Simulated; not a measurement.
# Pb4CdYb, PBE: a self-consistent calculation at fixed positions

Program: an electronic-structure code (development build), plane waves with its own PAW datasets. The cell is a known structure type with other elements put in, then strained and with its atoms displaced. It was generated, and needn't be a real material.

## Input

Lengths are in Å, energies in eV and positions fractional. Keys for the starting density, mixing and convergence are left out.

```yaml
crystal:
  lattice:
    - [0.074967, 4.174318, 4.17408]
    - [4.355165, -0.04841, 4.297457]
    - [4.297513, 4.240043, 0.009242]
  atoms:
    - { symbol: Pb, position: [0.342602, 0.365572, 0.353307] }
    - { symbol: Pb, position: [0.896097, 0.369698, 0.365235] }
    - { symbol: Pb, position: [0.397676, 0.434823, 0.839413] }
    - { symbol: Pb, position: [0.361156, 0.862505, 0.451064] }
    - { symbol: Cd, position: [0.009762, 0.019383, 0.956372] }
    - { symbol: Yb, position: [0.73912, 0.712947, 0.793948] }
kpoints:
  mp_grid: { grid: [4, 4, 4], shift: [0.0, 0.0, 0.5] }
magnetization:
  spin_polarized: false
scf:
  occupations: { method: fermi_dirac }
  lower_state_search: "off"
hamiltonian:
  pseudopotentials: { kind: paw }
  xc: pbe
basis:
  ecutwfc: 420
```

## Result

- Free energy: -69670.9887 eV per cell, -11611.8315 eV per atom (its zero depends on the PAW datasets)
- Energy extrapolated to zero smearing: -69670.9222 eV per cell
- Valence electrons: 100
- k-points at the start of the run: 32
- Spin: not polarised

Electrons near each atom are the smooth valence density's integral over a sphere (radii in Å: Pb 1.40, Cd 1.40, Yb 1.40). The spheres may overlap, only waves up to 11 Å⁻¹ are summed, and the values aren't ionic charges.

| Atom | Electrons |
|---|---|
| Pb 1 | 12.32 |
| Pb 2 | 12.28 |
| Pb 3 | 12.41 |
| Pb 4 | 12.38 |
| Cd 5 | 18.70 |
| Yb 6 | 22.03 |

Long-wave Fourier components of the smooth valence density, as its integral over the cell times exp(-iG·r), in electrons:

| h k l | d, Å | Re | Im |
|---|---|---|---|
| 0 1 0 | 4.996 | -5.34 | 5.60 |
| 1 1 1 | 4.920 | 10.1 | 4.21 |
| 0 0 1 | 4.907 | 3.76 | 13.3 |
| 1 0 0 | 4.806 | 2.64 | 2.04 |
| 0 1 1 | 4.287 | -11.6 | 3.88 |
| 1 0 1 | 4.230 | -2.53 | 6.13 |
| 1 1 0 | 4.229 | 0.44 | -10.1 |
| 1 2 1 | 3.059 | 29.0 | -2.50 |
| 0 1 -1 | 3.032 | 29.3 | 2.35 |
| 1 1 2 | 3.018 | 27.4 | -7.71 |
| 1 -1 0 | 3.004 | 29.5 | 2.07 |
| 1 0 -1 | 2.965 | 27.4 | 9.65 |
| 2 1 1 | 2.951 | 29.9 | -5.73 |
| 0 2 1 | 2.604 | 26.7 | -21.1 |

This state isn't known to be the ground state.
